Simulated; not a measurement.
# KCoF3, r2SCAN: a self-consistent calculation at fixed positions

Program: an electronic-structure code (development build), plane waves with its own PAW datasets. The cell is a crystal's, with a point defect. It was generated, and needn't be a real material.

## Input

Lengths are in Å, energies in eV and positions fractional. Keys for the starting density, mixing and convergence are left out.

```yaml
crystal:
  lattice:
    - [4.295585, 0.039251, -0.047799]
    - [0.039251, 4.154529, 0.172219]
    - [-0.047799, 0.172219, 4.079262]
  atoms:
    - { symbol: K, position: [0.013889, 0.000873, 0.963369] }
    - { symbol: Co, position: [0.966207, 0.500049, 0.480226] }
    - { symbol: F, position: [0.520931, 0.994624, 0.502199] }
    - { symbol: F, position: [0.518278, 0.510067, 0.030007] }
    - { symbol: F, position: [0.505111, 0.498662, 0.502465] }
kpoints:
  mp_grid: { grid: [4, 4, 5], shift: [0.5, 0.0, 0.5] }
magnetization:
  spin_polarized: false
scf:
  occupations: { method: gaussian, width: 0.029 }
  lower_state_search: "off"
hamiltonian:
  pseudopotentials: { kind: paw }
  xc: r2scan
basis:
  ecutwfc: 500
```

## Result

- Free energy: -9096.1874 eV per cell, -1819.2375 eV per atom (its zero depends on the PAW datasets)
- Energy extrapolated to zero smearing: -9096.1821 eV per cell
- Valence electrons: 47
- k-points at the start of the run: 40
- Spin: not polarised

Electrons near each atom are the smooth valence density's integral over a sphere (radii in Å: K 1.40, Co 1.39, F 0.96). The spheres may overlap, only waves up to 11 Å⁻¹ are summed, and the values aren't ionic charges.

| Atom | Electrons |
|---|---|
| K 1 | 7.87 |
| Co 2 | 15.97 |
| F 3 | 6.61 |
| F 4 | 6.60 |
| F 5 | 6.60 |

Long-wave Fourier components of the smooth valence density, as its integral over the cell times exp(-iG·r), in electrons:

| h k l | d, Å | Re | Im |
|---|---|---|---|
| 1 0 0 | 4.294 | 1.57 | 4.24 |
| 0 1 0 | 4.143 | -13.9 | 0.52 |
| 0 0 1 | 4.068 | -14.1 | -1.27 |
| 0 1 1 | 3.033 | 12.0 | 3.90 |
| 1 1 0 | 3.012 | -1.98 | -3.69 |
| 1 0 -1 | 2.989 | -2.36 | -3.79 |
| 1 -1 0 | 2.952 | -1.90 | -2.65 |
| 1 0 1 | 2.918 | -1.39 | -2.86 |
| 0 1 -1 | 2.788 | 11.2 | -3.35 |
| 1 -1 -1 | 2.481 | 20.1 | -0.23 |
| 1 1 1 | 2.473 | 19.4 | 2.25 |
| 1 1 -1 | 2.371 | 19.4 | -0.59 |
| 1 -1 1 | 2.307 | 18.4 | 2.53 |
| 2 0 0 | 2.147 | 25.2 | 1.36 |

This state isn't known to be the ground state.
